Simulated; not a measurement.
# Eu6Ge8, a composed functional: a self-consistent calculation at fixed positions

Program: an electronic-structure code (development build), plane waves with its own PAW datasets. The cell is a known structure type with other elements put in, at an estimated volume. It was generated, and needn't be a real material.

## Input

Lengths are in Å, energies in eV and positions fractional. Keys for the starting density, mixing and convergence are left out.

```yaml
crystal:
  lattice:
    - [-7.001027, 0.0, 2.859209]
    - [0.0, 0.0, 5.718419]
    - [0.0, 8.513348, 2.859209]
  atoms:
    - { symbol: Eu, position: [0.50376, 0.15907, 0.16458] }
    - { symbol: Eu, position: [0.49624, 0.82741, 0.83542] }
    - { symbol: Eu, position: [0.99624, 0.91283, 0.66458] }
    - { symbol: Eu, position: [0.00376, 0.57365, 0.33542] }
    - { symbol: Ge, position: [0.8348, 0.8393, 0.9998] }
    - { symbol: Ge, position: [0.1652, 0.6739, 0.0002] }
    - { symbol: Ge, position: [0.6652, 0.9241, 0.4998] }
    - { symbol: Ge, position: [0.3348, 0.0891, 0.5002] }
    - { symbol: Ge, position: [0.3202, 0.425, 0.8456] }
    - { symbol: Ge, position: [0.6798, 0.5908, 0.1544] }
    - { symbol: Ge, position: [0.1798, 0.9952, 0.3456] }
    - { symbol: Ge, position: [0.8202, 0.5206, 0.6544] }
    - { symbol: Eu, position: [0.0, 0.25, 0.0] }
    - { symbol: Eu, position: [0.5, 0.5, 0.5] }
kpoints:
  mp_grid: { grid: [3, 4, 2], shift: [0.0, 0.0, 0.0] }
magnetization:
  spin_polarized: false
scf:
  occupations: { method: fermi_dirac }
  lower_state_search: "off"
hamiltonian:
  pseudopotentials: { kind: paw }
  xc:
    exchange: { pbe: { weight: 1.0, kappa: 0.734, mu: 0.2441 } }
    correlation: lda
basis:
  ecutwfc: 420
```

## Result

- Free energy: -87883.1045 eV per cell, -6277.3646 eV per atom (its zero depends on the PAW datasets)
- Energy extrapolated to zero smearing: -87881.9221 eV per cell
- Valence electrons: 214
- k-points at the start of the run: 14
- Spin: not polarised

Electrons near each atom are the smooth valence density's integral over a sphere (radii in Å: Eu 1.40, Ge 1.40). The spheres may overlap, only waves up to 11 Å⁻¹ are summed, and the values aren't ionic charges.

| Atom | Electrons |
|---|---|
| Eu 1 | 14.82 |
| Eu 2 | 14.82 |
| Eu 3 | 14.82 |
| Eu 4 | 14.82 |
| Ge 5 | 13.39 |
| Ge 6 | 13.39 |
| Ge 7 | 13.39 |
| Ge 8 | 13.39 |
| Ge 9 | 13.23 |
| Ge 10 | 13.23 |
| Ge 11 | 13.23 |
| Ge 12 | 13.23 |
| Eu 13 | 14.80 |
| Eu 14 | 14.80 |

Long-wave Fourier components of the smooth valence density, as its integral over the cell times exp(-iG·r), in electrons:

| h k l | d, Å | Re | Im |
|---|---|---|---|
| 1 0 -1 | 5.407 | 12.5 | 0.00 |
| 1 0 1 | 5.407 | 12.5 | 0.00 |
| 1 1 0 | 5.055 | -23.2 | 0.46 |
| 0 1 0 | 5.055 | 0.46 | 23.2 |
| 0 1 1 | 5.055 | -23.2 | 0.46 |
| 1 1 1 | 5.055 | 0.46 | 23.2 |
| 0 0 2 | 4.257 | 30.4 | 0.00 |
| 0 1 2 | 3.871 | 4.19 | 1.44 |
| 0 1 -1 | 3.871 | -1.44 | 4.18 |
| 1 1 2 | 3.871 | -1.44 | 4.19 |
| 1 1 -1 | 3.871 | 4.18 | 1.44 |
| 1 0 -2 | 3.637 | -37.2 | 0.00 |
| 1 0 2 | 3.637 | 37.2 | 0.00 |
| 2 1 0 | 3.537 | 17.9 | -17.1 |

This state isn't known to be the ground state.
